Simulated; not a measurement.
# VN, a composed functional: a self-consistent calculation at fixed positions

Program: an electronic-structure code (development build), plane waves with its own PAW datasets. The cell matches entry 1011318 of the Crystallography Open Database, at 0.923 times its volume per atom.

## Input

Lengths are in Å, energies in eV and positions fractional. Keys for the starting density, mixing and convergence are left out.

```yaml
crystal:
  lattice:
    - [0.0, 2.083566, 2.083566]
    - [2.083566, 0.0, 2.083566]
    - [2.083566, 2.083566, 0.0]
  atoms:
    - { symbol: V, position: [0.5, 0.5, 0.5], spin: 2.0 }
    - { symbol: "N", position: [0.0, 0.0, 0.0] }
kpoints:
  mp_grid: { grid: [7, 7, 7], shift: [0, 0, 0] }
magnetization:
  spin_polarized: true
scf:
  occupations: { method: fermi_dirac, width: 0.0187 }
hamiltonian:
  pseudopotentials: { kind: paw }
  xc: { exchange: pbe, correlation: pbe, exx: { coeff: 0.066 } }
basis:
  ecutwfc: 420
```

## Result

- Free energy: -3297.9150 eV per cell, -1648.9575 eV per atom (its zero depends on the PAW datasets)
- Energy extrapolated to zero smearing: -3297.9148 eV per cell
- Valence electrons: 18
- k-points at the start of the run: 20
- Spin: collinear
- Total spin moment of the cell: about -0.1 μB

Electrons near each atom are the smooth valence density's integral over a sphere (radii in Å: V 1.40, N 1.02). The spheres may overlap, only waves up to 11 Å⁻¹ are summed, and the values aren't ionic charges. The spin moments are the program's own, from other spheres that don't overlap.

| Atom | Electrons | Spin moment, μB |
|---|---|---|
| V 1 | 12.90 | -0.04 |
| N 2 | 5.04 | -0.01 |

Long-wave Fourier components of the smooth valence density, as its integral over the cell times exp(-iG·r), in electrons:

| h k l | d, Å | Re | Im |
|---|---|---|---|
| 0 0 1 | 2.406 | -4.18 | 0.00 |
| 0 1 0 | 2.406 | -4.18 | 0.00 |
| 1 0 0 | 2.406 | -4.18 | 0.00 |
| 1 1 1 | 2.406 | -4.18 | 0.00 |
| 0 1 1 | 2.084 | 8.16 | 0.00 |
| 1 0 1 | 2.084 | 8.16 | 0.00 |
| 1 1 0 | 2.084 | 8.16 | 0.00 |
| 0 1 -1 | 1.473 | 4.57 | 0.00 |
| 1 0 -1 | 1.473 | 4.57 | 0.00 |
| 1 1 2 | 1.473 | 4.57 | 0.00 |
| 1 2 1 | 1.473 | 4.57 | 0.00 |
| 1 -1 0 | 1.473 | 4.57 | 0.00 |
| 2 1 1 | 1.473 | 4.57 | 0.00 |
| 0 1 2 | 1.256 | -2.00 | 0.00 |

This state isn't known to be the ground state.
